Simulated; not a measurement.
# YOs2Si2, PBE: a self-consistent calculation at fixed positions

Program: an electronic-structure code (development build), plane waves with its own PAW datasets. The cell is strained, with displaced atoms. It was generated, and needn't be a real material.

## Input

Lengths are in Å, energies in eV and positions fractional. Keys for the starting density, mixing and convergence are left out.

```yaml
crystal:
  lattice:
    - [0.0631, 4.106287, -0.019957]
    - [4.125853, 0.0631, 0.04387]
    - [2.043074, 2.108077, -4.747883]
  atoms:
    - { symbol: "Y", position: [0.985692, 0.025844, 0.998754] }
    - { symbol: Os, position: [0.774926, 0.246641, 0.516751] }
    - { symbol: Os, position: [0.215532, 0.759932, 0.562722] }
    - { symbol: Si, position: [0.405347, 0.34956, 0.233371] }
    - { symbol: Si, position: [0.633813, 0.646048, 0.782207] }
kpoints:
  mp_grid: { grid: [5, 5, 4], shift: [0.5, 0.5, 0.5] }
magnetization:
  spin_polarized: false
scf:
  occupations: { method: fermi_dirac }
  lower_state_search: "off"
hamiltonian:
  pseudopotentials: { kind: paw }
  xc: pbe
basis:
  ecutwfc: 420
```

## Result

- Free energy: -27891.2813 eV per cell, -5578.2563 eV per atom (its zero depends on the PAW datasets)
- Energy extrapolated to zero smearing: -27891.2356 eV per cell
- Valence electrons: 51
- k-points at the start of the run: 50
- Spin: not polarised

Electrons near each atom are the smooth valence density's integral over a sphere (radii in Å: Y 1.40, Os 1.40, Si 1.40). The spheres may overlap, only waves up to 11 Å⁻¹ are summed, and the values aren't ionic charges.

| Atom | Electrons |
|---|---|
| Y 1 | 9.02 |
| Os 2 | 15.12 |
| Os 3 | 15.23 |
| Si 4 | 4.05 |
| Si 5 | 4.58 |

Long-wave Fourier components of the smooth valence density, as its integral over the cell times exp(-iG·r), in electrons:

| h k l | d, Å | Re | Im |
|---|---|---|---|
| 0 0 1 | 4.759 | -15.7 | 6.27 |
| 0 1 0 | 3.814 | 5.32 | -1.12 |
| 1 0 1 | 3.783 | 2.96 | 1.36 |
| 1 0 0 | 3.755 | 8.04 | 1.07 |
| 0 1 1 | 3.754 | -0.68 | 0.19 |
| 1 1 1 | 2.955 | -10.2 | 3.63 |
| 1 -1 0 | 2.865 | -10.2 | 0.10 |
| 0 1 -1 | 2.541 | 6.51 | -0.32 |
| 1 0 2 | 2.523 | 3.39 | 0.96 |
| 1 1 0 | 2.520 | 18.7 | -0.14 |
| 1 1 2 | 2.501 | 17.4 | -7.15 |
| 1 0 -1 | 2.498 | 0.12 | -1.03 |
| 0 1 2 | 2.489 | 8.50 | -3.02 |
| 1 -1 1 | 2.479 | 18.0 | -1.77 |

This state isn't known to be the ground state.
